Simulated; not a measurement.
# Br2F8Rb2, a composed functional: a self-consistent calculation at fixed positions

Program: an electronic-structure code (development build), plane waves with its own PAW datasets. The cell is strained, with displaced atoms. It was generated, and needn't be a real material.

## Input

Lengths are in Å, energies in eV and positions fractional. Keys for the starting density, mixing and convergence are left out.

```yaml
crystal:
  lattice:
    - [-0.018618, 6.06231, 0.023598]
    - [6.30587, -0.018618, -0.050989]
    - [3.189746, 3.000502, -5.656267]
  atoms:
    - { symbol: Br, position: [0.49812, 0.997765, 0.997258] }
    - { symbol: Br, position: [0.996509, 0.505723, 0.99626] }
    - { symbol: F, position: [0.767629, 0.251923, 0.774776] }
    - { symbol: F, position: [0.246204, 0.457827, 0.784334] }
    - { symbol: F, position: [0.462788, 0.968194, 0.765343] }
    - { symbol: F, position: [0.963904, 0.76628, 0.772668] }
    - { symbol: F, position: [0.740389, 0.536019, 0.233113] }
    - { symbol: F, position: [0.2138, 0.743226, 0.2281] }
    - { symbol: F, position: [0.034274, 0.238251, 0.241258] }
    - { symbol: F, position: [0.530123, 0.03296, 0.221963] }
    - { symbol: Rb, position: [0.992615, 0.006124, 0.99211] }
    - { symbol: Rb, position: [0.508799, 0.529286, 0.976357] }
kpoints:
  mp_grid: { grid: [4, 4, 3], shift: [0.5, 0.5, 0.5] }
magnetization:
  spin_polarized: false
scf:
  occupations: { method: gaussian, width: 0.0225 }
  lower_state_search: "off"
hamiltonian:
  pseudopotentials: { kind: paw }
  xc:
    exchange: { pbe: { weight: 1.0, kappa: 0.487, mu: 0.2124 } }
    correlation: pbesol
basis:
  ecutwfc: 420
```

## Result

- Free energy: -18534.9260 eV per cell, -1544.5772 eV per atom (its zero depends on the PAW datasets)
- Energy extrapolated to zero smearing: -18534.9260 eV per cell
- Valence electrons: 88
- k-points at the start of the run: 24
- Spin: not polarised

Electrons near each atom are the smooth valence density's integral over a sphere (radii in Å: Br 1.40, F 0.96, Rb 1.40). The spheres may overlap, only waves up to 11 Å⁻¹ are summed, and the values aren't ionic charges.

| Atom | Electrons |
|---|---|
| Br 1 | 7.32 |
| Br 2 | 7.34 |
| F 3 | 6.73 |
| F 4 | 6.74 |
| F 5 | 6.71 |
| F 6 | 6.74 |
| F 7 | 6.70 |
| F 8 | 6.69 |
| F 9 | 6.67 |
| F 10 | 6.72 |
| Rb 11 | 7.59 |
| Rb 12 | 7.57 |

Long-wave Fourier components of the smooth valence density, as its integral over the cell times exp(-iG·r), in electrons:

| h k l | d, Å | Re | Im |
|---|---|---|---|
| 0 0 1 | 5.642 | 30.9 | 1.34 |
| 0 1 1 | 5.543 | 0.29 | 1.35 |
| 0 1 0 | 5.466 | 1.05 | 0.89 |
| 1 0 0 | 5.357 | 1.96 | 0.63 |
| 1 0 1 | 5.323 | -0.17 | -0.63 |
| 1 -1 0 | 4.383 | -14.3 | 0.35 |
| 1 1 1 | 4.357 | -13.8 | 0.59 |
| 1 -1 -1 | 3.490 | 2.62 | 0.28 |
| 1 1 2 | 3.458 | 2.82 | 1.25 |
| 1 1 0 | 3.439 | -0.07 | -0.73 |
| 1 -1 1 | 3.433 | -0.73 | 1.53 |
| 0 1 2 | 3.253 | 0.40 | -1.67 |
| 0 1 -1 | 3.207 | -0.38 | 0.80 |
| 1 0 -1 | 3.207 | -0.08 | 0.90 |

This state isn't known to be the ground state.
